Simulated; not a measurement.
# ZrSnPt, r2SCANh: a self-consistent calculation at fixed positions

Program: an electronic-structure code (development build), plane waves with its own PAW datasets. The cell is a known structure type with other elements put in, then strained and with its atoms displaced. It was generated, and needn't be a real material.

## Input

Lengths are in Å, energies in eV and positions fractional. Keys for the starting density, mixing and convergence are left out.

```yaml
crystal:
  lattice:
    - [-0.060916, 3.28244, 3.245544]
    - [3.248807, -0.016029, 3.200657]
    - [3.283762, 3.272509, -0.050984]
  atoms:
    - { symbol: Zr, position: [0.990078, 0.993445, 0.019526] }
    - { symbol: Sn, position: [0.280412, 0.250132, 0.219744] }
    - { symbol: Pt, position: [0.48709, 0.541259, 0.528757] }
kpoints:
  mp_grid: { grid: [3, 3, 3], shift: [0, 0, 0] }
magnetization:
  spin_polarized: false
scf:
  occupations: { method: fermi_dirac }
hamiltonian:
  pseudopotentials: { kind: paw }
  xc: r2scanh
basis:
  ecutwfc: 500
```

## Result

The hybrid ran on the mesh above. Its free energy and density were then corrected to a 5×5×5 mesh, by adding the change that an r2SCAN run showed between the two meshes.

- Free energy: -22769.4789 eV per cell, -7589.8263 eV per atom (its zero depends on the PAW datasets)
- Valence electrons: 44
- k-points at the start of the run: 14
- Spin: not polarised

Electrons near each atom are the smooth valence density's integral over a sphere (radii in Å: Zr 1.40, Sn 1.40, Pt 1.40). The spheres may overlap, only waves up to 11 Å⁻¹ are summed, and the values aren't ionic charges.

| Atom | Electrons |
|---|---|
| Zr 1 | 9.84 |
| Sn 2 | 12.62 |
| Pt 3 | 16.96 |

Long-wave Fourier components of the smooth valence density, as the integral over the cell of the density times exp(-iG·r), in electrons:

| h k l | d, Å | Re | Im |
|---|---|---|---|
| 1 0 0 | 3.828 | -7.61 | -10.2 |
| 0 0 1 | 3.813 | -3.74 | -8.12 |
| 0 1 0 | 3.759 | -5.33 | -5.97 |
| 1 1 1 | 3.734 | -4.86 | 14.0 |
| 0 1 1 | 3.296 | 8.37 | -7.25 |
| 1 0 1 | 3.285 | 9.28 | -1.57 |
| 1 1 0 | 3.248 | 9.17 | 0.27 |
| 1 0 -1 | 2.348 | 17.9 | 0.54 |
| 1 -1 0 | 2.336 | 18.0 | 1.63 |
| 1 1 2 | 2.318 | 17.1 | -3.55 |
| 0 1 -1 | 2.312 | 18.2 | -1.15 |
| 2 1 1 | 2.307 | 17.8 | -3.19 |
| 1 2 1 | 2.280 | 16.5 | -4.47 |
| 1 -1 -1 | 2.004 | -0.38 | 2.09 |

This state isn't known to be the ground state.
